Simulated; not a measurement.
# F6KRb2Tl2Sb, r2SCAN: a self-consistent calculation at fixed positions

Program: an electronic-structure code (development build), plane waves with its own PAW datasets. The cell is a stack of two films. It was generated, and needn't be a real material.

## Input

Lengths are in Å, energies in eV and positions fractional. Keys for the starting density, mixing and convergence are left out.

```yaml
crystal:
  lattice:
    - [6.066726, -0.120804, 0.040792]
    - [3.137982, -5.296702, 0.076532]
    - [0.059715, -0.09489, 8.680447]
  atoms:
    - { symbol: F, position: [0.607718, 0.353247, 0.466309] }
    - { symbol: F, position: [0.962587, 0.115835, 0.102753] }
    - { symbol: F, position: [0.960004, 0.708629, 0.093552] }
    - { symbol: F, position: [0.659259, 0.811194, 0.445953] }
    - { symbol: F, position: [0.12414, 0.825216, 0.46573] }
    - { symbol: F, position: [0.557209, 0.169763, 0.102881] }
    - { symbol: K, position: [0.517961, 0.626779, 0.634239] }
    - { symbol: Rb, position: [0.158736, 0.338703, 0.448016] }
    - { symbol: Rb, position: [0.458474, 0.663972, 0.077619] }
    - { symbol: Tl, position: [0.788836, 0.0121, 0.275045] }
    - { symbol: Tl, position: [0.878257, 0.990442, 0.811267] }
    - { symbol: Sb, position: [0.119017, 0.339536, 0.904412] }
kpoints:
  mp_grid: { grid: [4, 4, 2], shift: [0.0, 0.5, 0.0] }
magnetization:
  spin_polarized: false
scf:
  occupations: { method: fermi_dirac }
  lower_state_search: "off"
hamiltonian:
  pseudopotentials: { kind: paw }
  xc: r2scan
basis:
  ecutwfc: 500
```

## Result

- Free energy: -42376.8454 eV per cell, -3531.4038 eV per atom (its zero depends on the PAW datasets)
- Energy extrapolated to zero smearing: -42376.7987 eV per cell
- Valence electrons: 110
- k-points at the start of the run: 16
- Spin: not polarised

Electrons near each atom are the smooth valence density's integral over a sphere (radii in Å: F 0.96, K 1.40, Rb 1.40, Tl 1.40, Sb 1.40). The spheres may overlap, only waves up to 11 Å⁻¹ are summed, and the values aren't ionic charges.

| Atom | Electrons |
|---|---|
| F 1 | 6.71 |
| F 2 | 6.72 |
| F 3 | 6.69 |
| F 4 | 6.69 |
| F 5 | 6.67 |
| F 6 | 6.77 |
| K 7 | 8.03 |
| Rb 8 | 7.45 |
| Rb 9 | 7.46 |
| Tl 10 | 11.39 |
| Tl 11 | 11.13 |
| Sb 12 | 12.86 |

Long-wave Fourier components of the smooth valence density, as its integral over the cell times exp(-iG·r), in electrons:

| h k l | d, Å | Re | Im |
|---|---|---|---|
| 0 0 1 | 8.678 | 4.75 | -10.2 |
| 1 1 0 | 5.338 | 8.68 | 15.3 |
| 0 1 0 | 5.232 | 9.72 | -2.31 |
| 1 0 0 | 5.158 | 11.4 | 12.6 |
| 1 1 1 | 4.593 | 6.05 | 1.55 |
| 0 1 1 | 4.524 | 5.16 | -19.6 |
| 1 1 -1 | 4.503 | -16.6 | 5.41 |
| 0 1 -1 | 4.439 | 2.79 | -1.07 |
| 1 0 1 | 4.435 | 23.3 | 0.50 |
| 1 0 -1 | 4.433 | 5.17 | -6.02 |
| 0 0 2 | 4.339 | 18.5 | 3.47 |
| 1 1 2 | 3.405 | -9.89 | -22.6 |
| 0 1 2 | 3.376 | -4.96 | 3.11 |
| 1 1 -2 | 3.331 | -1.81 | 5.56 |

This state isn't known to be the ground state.
